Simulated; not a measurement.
# O6Bi2Ag2, revPBE: a self-consistent calculation at fixed positions

Program: an electronic-structure code (development build), plane waves with its own PAW datasets. The cell is a slab in vacuum. It was generated, and needn't be a real material.

## Input

Lengths are in Å, energies in eV and positions fractional. Keys for the starting density, mixing and convergence are left out.

```yaml
crystal:
  lattice:
    - [5.531118, 0.0, 0.0]
    - [-0.125537, 6.325434, 0.0]
    - [0.0, 0.0, 20.52159365]
  atoms:
    - { symbol: O, position: [0.368053, 0.572198, 0.48494153] }
    - { symbol: O, position: [0.841237, 0.458433, 0.56956414] }
    - { symbol: O, position: [0.894187, 0.746894, 0.41419785] }
    - { symbol: O, position: [0.028426, 0.944507, 0.55576206] }
    - { symbol: O, position: [0.475812, 0.084025, 0.46347554] }
    - { symbol: O, position: [0.990562, 0.179782, 0.41774253] }
    - { symbol: Bi, position: [0.239008, 0.919698, 0.44094819] }
    - { symbol: Bi, position: [0.181577, 0.604449, 0.58580215] }
    - { symbol: Ag, position: [0.70098, 0.028448, 0.57797106] }
    - { symbol: Ag, position: [0.655542, 0.480269, 0.47405448] }
kpoints:
  mp_grid: { grid: [3, 3, 1], shift: [0.0, 0.5, 0.0] }
magnetization:
  spin_polarized: false
scf:
  occupations: { method: fermi_dirac }
  lower_state_search: "off"
hamiltonian:
  pseudopotentials: { kind: paw }
  xc: revpbe
efield:
  axis: 3
  dipole_correction: true
  amplitude: -0.039
basis:
  ecutwfc: 420
```

## Result

- Free energy: -43402.1010 eV per cell, -4340.2101 eV per atom (its zero depends on the PAW datasets)
- Energy extrapolated to zero smearing: -43401.9523 eV per cell
- Valence electrons: 104
- k-points at the start of the run: 5
- Spin: not polarised

Electrons near each atom are the smooth valence density's integral over a sphere (radii in Å: O 0.95, Bi 1.40, Ag 1.40). The spheres may overlap, only waves up to 11 Å⁻¹ are summed, and the values aren't ionic charges.

| Atom | Electrons |
|---|---|
| O 1 | 5.71 |
| O 2 | 5.51 |
| O 3 | 5.33 |
| O 4 | 5.52 |
| O 5 | 5.78 |
| O 6 | 5.33 |
| Bi 7 | 13.30 |
| Bi 8 | 12.68 |
| Ag 9 | 17.98 |
| Ag 10 | 18.43 |

Long-wave Fourier components of the smooth valence density, as its integral over the cell times exp(-iG·r), in electrons:

| h k l | d, Å | Re | Im |
|---|---|---|---|
| 0 0 1 | 20.522 | -94.6 | 4.56 |
| 0 0 2 | 10.261 | 69.4 | -6.50 |
| 0 0 3 | 6.840 | -36.2 | 4.42 |
| 0 1 0 | 6.325 | 2.92 | 9.00 |
| 0 1 1 | 6.045 | -2.39 | -8.31 |
| 0 1 -1 | 6.045 | -0.84 | -7.19 |
| 1 0 0 | 5.530 | 1.06 | 9.68 |
| 0 1 2 | 5.385 | -0.87 | 4.81 |
| 0 1 -2 | 5.385 | -3.17 | 4.17 |
| 1 0 1 | 5.340 | -3.32 | -7.97 |
| 1 0 -1 | 5.340 | 5.07 | -10.1 |
| 0 0 4 | 5.130 | 4.04 | 1.40 |
| 1 0 2 | 4.868 | 1.80 | 4.48 |
| 1 0 -2 | 4.868 | -13.7 | 9.95 |

This state isn't known to be the ground state.
